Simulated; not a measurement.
# Mn4Ge4Tm4, r2SCAN: a self-consistent calculation at fixed positions

Program: an electronic-structure code (development build), plane waves with its own PAW datasets. The cell is a known structure type with other elements put in, at an estimated volume. It was generated, and needn't be a real material.

## Input

Lengths are in Å, energies in eV and positions fractional. Keys for the starting density, mixing and convergence are left out.

```yaml
crystal:
  lattice:
    - [6.97889688, 0.0, 0.0]
    - [0.0, 4.06961991, 0.0]
    - [0.0, 0.0, 8.0956395]
  atoms:
    - { symbol: Mn, position: [0.151, 0.25, 0.053] }
    - { symbol: Mn, position: [0.349, 0.75, 0.553] }
    - { symbol: Mn, position: [0.651, 0.25, 0.447] }
    - { symbol: Mn, position: [0.849, 0.75, 0.947] }
    - { symbol: Ge, position: [0.271, 0.25, 0.369] }
    - { symbol: Ge, position: [0.229, 0.75, 0.869] }
    - { symbol: Ge, position: [0.771, 0.25, 0.131] }
    - { symbol: Ge, position: [0.729, 0.75, 0.631] }
    - { symbol: Tm, position: [0.024, 0.25, 0.683] }
    - { symbol: Tm, position: [0.476, 0.75, 0.183] }
    - { symbol: Tm, position: [0.524, 0.25, 0.817] }
    - { symbol: Tm, position: [0.976, 0.75, 0.317] }
kpoints:
  mp_grid: { grid: [3, 5, 3], shift: [0.5, 0.0, 0.5] }
magnetization:
  spin_polarized: false
scf:
  occupations: { method: fermi_dirac }
  lower_state_search: standard
hamiltonian:
  pseudopotentials: { kind: paw }
  xc: r2scan
basis:
  ecutwfc: 500
```

## Result

- Free energy: -84515.2050 eV per cell, -7042.9338 eV per atom (its zero depends on the PAW datasets)
- Energy extrapolated to zero smearing: -84514.3586 eV per cell
- Valence electrons: 208
- k-points at the start of the run: 12
- Spin: not polarised

Electrons near each atom are the smooth valence density's integral over a sphere (radii in Å: Mn 1.40, Ge 1.40, Tm 1.40). The spheres may overlap, only waves up to 11 Å⁻¹ are summed, and the values aren't ionic charges.

| Atom | Electrons |
|---|---|
| Mn 1 | 14.36 |
| Mn 2 | 14.36 |
| Mn 3 | 14.36 |
| Mn 4 | 14.36 |
| Ge 5 | 13.10 |
| Ge 6 | 13.10 |
| Ge 7 | 13.10 |
| Ge 8 | 13.10 |
| Tm 9 | 20.90 |
| Tm 10 | 20.90 |
| Tm 11 | 20.90 |
| Tm 12 | 20.90 |

Long-wave Fourier components of the smooth valence density, as its integral over the cell times exp(-iG·r), in electrons:

| h k l | d, Å | Re | Im |
|---|---|---|---|
| 1 0 1 | 5.286 | 1.28 | 0.00 |
| 1 0 -1 | 5.286 | 1.28 | 0.00 |
| 0 0 2 | 4.048 | -13.7 | 0.00 |
| 0 1 1 | 3.636 | 16.8 | 0.00 |
| 0 1 -1 | 3.636 | -16.8 | 0.00 |
| 1 0 2 | 3.502 | 11.3 | 0.00 |
| 1 0 -2 | 3.502 | -11.3 | 0.00 |
| 2 0 0 | 3.489 | 9.85 | 0.00 |
| 1 1 1 | 3.225 | -2.22 | 0.00 |
| 1 1 -1 | 3.225 | -2.22 | 0.00 |
| 1 -1 1 | 3.225 | 2.22 | 0.00 |
| 1 -1 -1 | 3.225 | 2.22 | 0.00 |
| 2 0 1 | 3.204 | 12.1 | 0.00 |
| 2 0 -1 | 3.204 | -12.1 | 0.00 |

This state isn't known to be the ground state.
